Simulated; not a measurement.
# Cd2F4, r2SCAN: a self-consistent calculation at fixed positions

Program: an electronic-structure code (development build), plane waves with its own PAW datasets. The cell is strained, with displaced atoms. It was generated, and needn't be a real material.

## Input

Lengths are in Å, energies in eV and positions fractional. Keys for the starting density, mixing and convergence are left out.

```yaml
crystal:
  lattice:
    - [-2.690451, 5.40252, 2.725037]
    - [2.683071, 0.008204, 2.701249]
    - [2.696452, 2.706849, -0.005178]
  atoms:
    - { symbol: Cd, position: [0.988266, 0.986614, 0.035742] }
    - { symbol: Cd, position: [0.491952, 0.462167, 0.983374] }
    - { symbol: F, position: [0.14587, 0.391384, 0.232838] }
    - { symbol: F, position: [0.632551, 0.834573, 0.271046] }
    - { symbol: F, position: [0.355653, 0.147627, 0.755402] }
    - { symbol: F, position: [0.888878, 0.672919, 0.666398] }
kpoints:
  mp_grid: { grid: [3, 6, 6], shift: [0.0, 0.5, 0.0] }
magnetization:
  spin_polarized: false
scf:
  occupations: { method: fermi_dirac, width: 0.0595 }
  lower_state_search: "off"
hamiltonian:
  pseudopotentials: { kind: paw }
  xc: r2scan
basis:
  ecutwfc: 500
```

## Result

- Free energy: -19777.9483 eV per cell, -3296.3247 eV per atom (its zero depends on the PAW datasets)
- Energy extrapolated to zero smearing: -19777.9483 eV per cell
- Valence electrons: 68
- k-points at the start of the run: 54
- Spin: not polarised

Electrons near each atom are the smooth valence density's integral over a sphere (radii in Å: Cd 1.40, F 0.96). The spheres may overlap, only waves up to 11 Å⁻¹ are summed, and the values aren't ionic charges.

| Atom | Electrons |
|---|---|
| Cd 1 | 18.69 |
| Cd 2 | 18.56 |
| F 3 | 6.74 |
| F 4 | 6.74 |
| F 5 | 6.75 |
| F 6 | 6.77 |

Long-wave Fourier components of the smooth valence density, as its integral over the cell times exp(-iG·r), in electrons:

| h k l | d, Å | Re | Im |
|---|---|---|---|
| 1 0 0 | 6.249 | 0.57 | -0.96 |
| 1 0 1 | 3.261 | -0.43 | -6.74 |
| 0 1 0 | 3.256 | -0.44 | -0.32 |
| 0 1 1 | 3.248 | 2.78 | -7.77 |
| 0 0 1 | 3.127 | 24.4 | -2.30 |
| 2 0 0 | 3.124 | 25.0 | 3.37 |
| 1 1 1 | 3.119 | 27.2 | 4.35 |
| 1 -1 0 | 3.106 | 31.8 | -2.62 |
| 1 1 0 | 2.710 | 4.21 | 7.77 |
| 2 0 1 | 2.702 | 4.55 | 0.70 |
| 1 -1 -1 | 2.692 | 3.99 | 0.71 |
| 1 0 -1 | 2.486 | -2.57 | 0.95 |
| 2 1 1 | 2.484 | 1.92 | -6.05 |
| 2 -1 0 | 2.468 | -1.00 | 2.08 |

This state isn't known to be the ground state.
